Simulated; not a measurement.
# CdCrF6, r2SCAN: a self-consistent calculation at fixed positions

Program: an electronic-structure code (development build), plane waves with its own PAW datasets. The cell is strained, with displaced atoms. It was generated, and needn't be a real material.

## Input

Lengths are in Å, energies in eV and positions fractional. Keys for the starting density, mixing and convergence are left out.

```yaml
crystal:
  lattice:
    - [2.384635, 4.484693, 0.030771]
    - [-2.561658, 4.586897, -0.020148]
    - [0.105485, -3.018265, 4.671651]
  atoms:
    - { symbol: Cd, position: [0.475541, 0.471872, 0.480232] }
    - { symbol: Cr, position: [0.994353, 0.020055, 0.980787] }
    - { symbol: F, position: [0.194932, 0.646487, 0.76269] }
    - { symbol: F, position: [0.933784, 0.209747, 0.77777] }
    - { symbol: F, position: [0.630626, 0.938283, 0.79878] }
    - { symbol: F, position: [0.772894, 0.36337, 0.219085] }
    - { symbol: F, position: [0.088254, 0.739833, 0.238115] }
    - { symbol: F, position: [0.396797, 0.127966, 0.246582] }
kpoints:
  mp_grid: { grid: [5, 4, 4], shift: [0.0, 0.0, 0.0] }
magnetization:
  spin_polarized: false
scf:
  occupations: { method: tetrahedron }
  lower_state_search: "off"
hamiltonian:
  pseudopotentials: { kind: paw }
  xc: r2scan
basis:
  ecutwfc: 500
```

## Result

- Free energy: -16508.8281 eV per cell, -2063.6035 eV per atom (its zero depends on the PAW datasets)
- Valence electrons: 76
- k-points at the start of the run: 42
- Spin: not polarised

Electrons near each atom are the smooth valence density's integral over a sphere (radii in Å: Cd 1.40, Cr 1.40, F 0.96). The spheres may overlap, only waves up to 11 Å⁻¹ are summed, and the values aren't ionic charges.

| Atom | Electrons |
|---|---|
| Cd 1 | 19.29 |
| Cr 2 | 15.32 |
| F 3 | 6.78 |
| F 4 | 6.79 |
| F 5 | 6.71 |
| F 6 | 6.75 |
| F 7 | 6.73 |
| F 8 | 6.87 |

Long-wave Fourier components of the smooth valence density, as its integral over the cell times exp(-iG·r), in electrons:

| h k l | d, Å | Re | Im |
|---|---|---|---|
| 0 0 1 | 4.675 | 0.19 | -1.13 |
| 1 1 -1 | 4.309 | -3.94 | -6.63 |
| 0 1 0 | 4.191 | -1.46 | -5.73 |
| 1 0 0 | 4.105 | -0.17 | -1.73 |
| 1 1 0 | 3.812 | 26.9 | 8.72 |
| 0 1 -1 | 3.764 | 30.0 | -5.42 |
| 1 0 -1 | 3.615 | 27.2 | -0.59 |
| 1 1 -2 | 2.769 | 19.8 | -3.24 |
| 1 0 1 | 2.735 | 19.2 | 8.69 |
| 0 1 1 | 2.723 | 18.0 | 6.03 |
| 1 2 -1 | 2.626 | 5.08 | 1.71 |
| 2 1 -1 | 2.533 | 6.69 | 3.81 |
| 1 -1 0 | 2.471 | 4.95 | 0.37 |
| 1 1 1 | 2.388 | -3.23 | -3.98 |

This state isn't known to be the ground state.
